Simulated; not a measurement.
# K2Sn2As2, r2SCAN: a self-consistent calculation at fixed positions

Program: an electronic-structure code (development build), plane waves with its own PAW datasets. The cell is a known structure type with other elements put in, at an estimated volume, with no exact symmetry. It was generated, and needn't be a real material.

## Input

Lengths are in Å, energies in eV and positions fractional. Keys for the starting density, mixing and convergence are left out.

```yaml
crystal:
  lattice:
    - [4.0863285, 0.01273288, -0.02503717]
    - [-2.0321373, 3.57011837, -0.00581314]
    - [-0.07822544, -0.06613396, 12.83693089]
  atoms:
    - { symbol: K, position: [0.338191, 0.655328, 0.022152] }
    - { symbol: K, position: [0.64369, 0.290602, 0.511483] }
    - { symbol: Sn, position: [0.015486, 0.036959, 0.290265] }
    - { symbol: Sn, position: [0.955161, 0.97907, 0.777221] }
    - { symbol: As, position: [0.338495, 0.62237, 0.661202] }
    - { symbol: As, position: [0.706252, 0.355768, 0.184931] }
kpoints:
  mp_grid: { grid: [5, 5, 2], shift: [0.5, 0.5, 0.5] }
magnetization:
  spin_polarized: false
scf:
  occupations: { method: fermi_dirac }
  lower_state_search: "off"
hamiltonian:
  pseudopotentials: { kind: paw }
  xc: r2scan
basis:
  ecutwfc: 500
```

## Result

- Free energy: -24893.9313 eV per cell, -4148.9885 eV per atom (its zero depends on the PAW datasets)
- Energy extrapolated to zero smearing: -24893.9311 eV per cell
- Valence electrons: 76
- k-points at the start of the run: 25
- Spin: not polarised

Electrons near each atom are the smooth valence density's integral over a sphere (radii in Å: K 1.40, Sn 1.40, As 1.40). The spheres may overlap, only waves up to 11 Å⁻¹ are summed, and the values aren't ionic charges.

| Atom | Electrons |
|---|---|
| K 1 | 7.86 |
| K 2 | 7.89 |
| Sn 3 | 12.21 |
| Sn 4 | 12.15 |
| As 5 | 14.08 |
| As 6 | 14.12 |

Long-wave Fourier components of the smooth valence density, as the integral over the cell of the density times exp(-iG·r), in electrons:

| h k l | d, Å | Re | Im |
|---|---|---|---|
| 0 0 1 | 12.836 | -3.10 | -1.34 |
| 0 0 2 | 6.418 | -22.6 | -15.4 |
| 0 0 3 | 4.279 | 2.24 | 2.58 |
| 0 1 0 | 3.576 | -1.34 | -2.78 |
| 1 0 0 | 3.557 | 2.69 | 2.53 |
| 1 -1 0 | 3.539 | 3.62 | 5.11 |
| 0 1 -1 | 3.454 | 15.8 | 3.15 |
| 1 0 -1 | 3.442 | -11.7 | 2.89 |
| 0 1 1 | 3.436 | -17.5 | 3.46 |
| 1 -1 -1 | 3.416 | 15.4 | -3.93 |
| 1 0 1 | 3.414 | 15.0 | -1.47 |
| 1 -1 1 | 3.407 | -17.3 | 4.42 |
| 0 0 4 | 3.209 | 13.3 | 1.69 |
| 0 1 -2 | 3.138 | -13.1 | -17.1 |

This state isn't known to be the ground state.
